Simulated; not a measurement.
# PbSc3, PBE: a self-consistent calculation at fixed positions

Program: an electronic-structure code (development build), plane waves with its own PAW datasets. The cell is a known structure type with other elements put in, then strained and with its atoms displaced. It was generated, and needn't be a real material.

## Input

Lengths are in Å, energies in eV and positions fractional. Keys for the starting density, mixing and convergence are left out.

```yaml
crystal:
  lattice:
    - [-0.049199, 3.772158, 3.844866]
    - [3.785998, -0.024591, 3.820259]
    - [3.710291, 3.671844, 0.051116]
  atoms:
    - { symbol: Pb, position: [0.988396, 0.050067, 0.969093] }
    - { symbol: Sc, position: [0.49432, 0.489439, 0.518656] }
    - { symbol: Sc, position: [0.217492, 0.281757, 0.250999] }
    - { symbol: Sc, position: [0.792317, 0.743582, 0.717072] }
kpoints:
  mp_grid: { grid: [4, 4, 4], shift: [0.0, 0.0, 0.0] }
magnetization:
  spin_polarized: false
scf:
  occupations: { method: fermi_dirac }
  lower_state_search: "off"
hamiltonian:
  pseudopotentials: { kind: paw }
  xc: pbe
basis:
  ecutwfc: 420
```

## Result

- Free energy: -18314.0167 eV per cell, -4578.5042 eV per atom (its zero depends on the PAW datasets)
- Energy extrapolated to zero smearing: -18313.8778 eV per cell
- Valence electrons: 47
- k-points at the start of the run: 36
- Spin: not polarised

Electrons near each atom are the smooth valence density's integral over a sphere (radii in Å: Pb 1.40, Sc 1.40). The spheres may overlap, only waves up to 11 Å⁻¹ are summed, and the values aren't ionic charges.

| Atom | Electrons |
|---|---|
| Pb 1 | 12.08 |
| Sc 2 | 9.44 |
| Sc 3 | 9.42 |
| Sc 4 | 9.42 |

Long-wave Fourier components of the smooth valence density, as its integral over the cell times exp(-iG·r), in electrons:

| h k l | d, Å | Re | Im |
|---|---|---|---|
| 1 0 0 | 4.422 | 5.93 | 0.32 |
| 0 1 0 | 4.383 | -0.41 | -3.54 |
| 1 1 1 | 4.344 | 1.89 | -0.36 |
| 0 0 1 | 4.266 | 0.15 | 2.72 |
| 1 1 0 | 3.806 | 1.65 | 0.21 |
| 0 1 1 | 3.771 | 2.08 | -1.80 |
| 1 0 1 | 3.732 | 1.56 | 0.78 |
| 1 -1 0 | 2.698 | 22.5 | 2.85 |
| 2 1 1 | 2.692 | 23.3 | -0.17 |
| 1 2 1 | 2.689 | 23.1 | -3.04 |
| 1 0 -1 | 2.669 | 22.6 | -1.33 |
| 0 1 -1 | 2.638 | 22.1 | -4.07 |
| 1 1 2 | 2.610 | 22.7 | 1.18 |
| 2 1 0 | 2.305 | -2.92 | -1.10 |

This state isn't known to be the ground state.
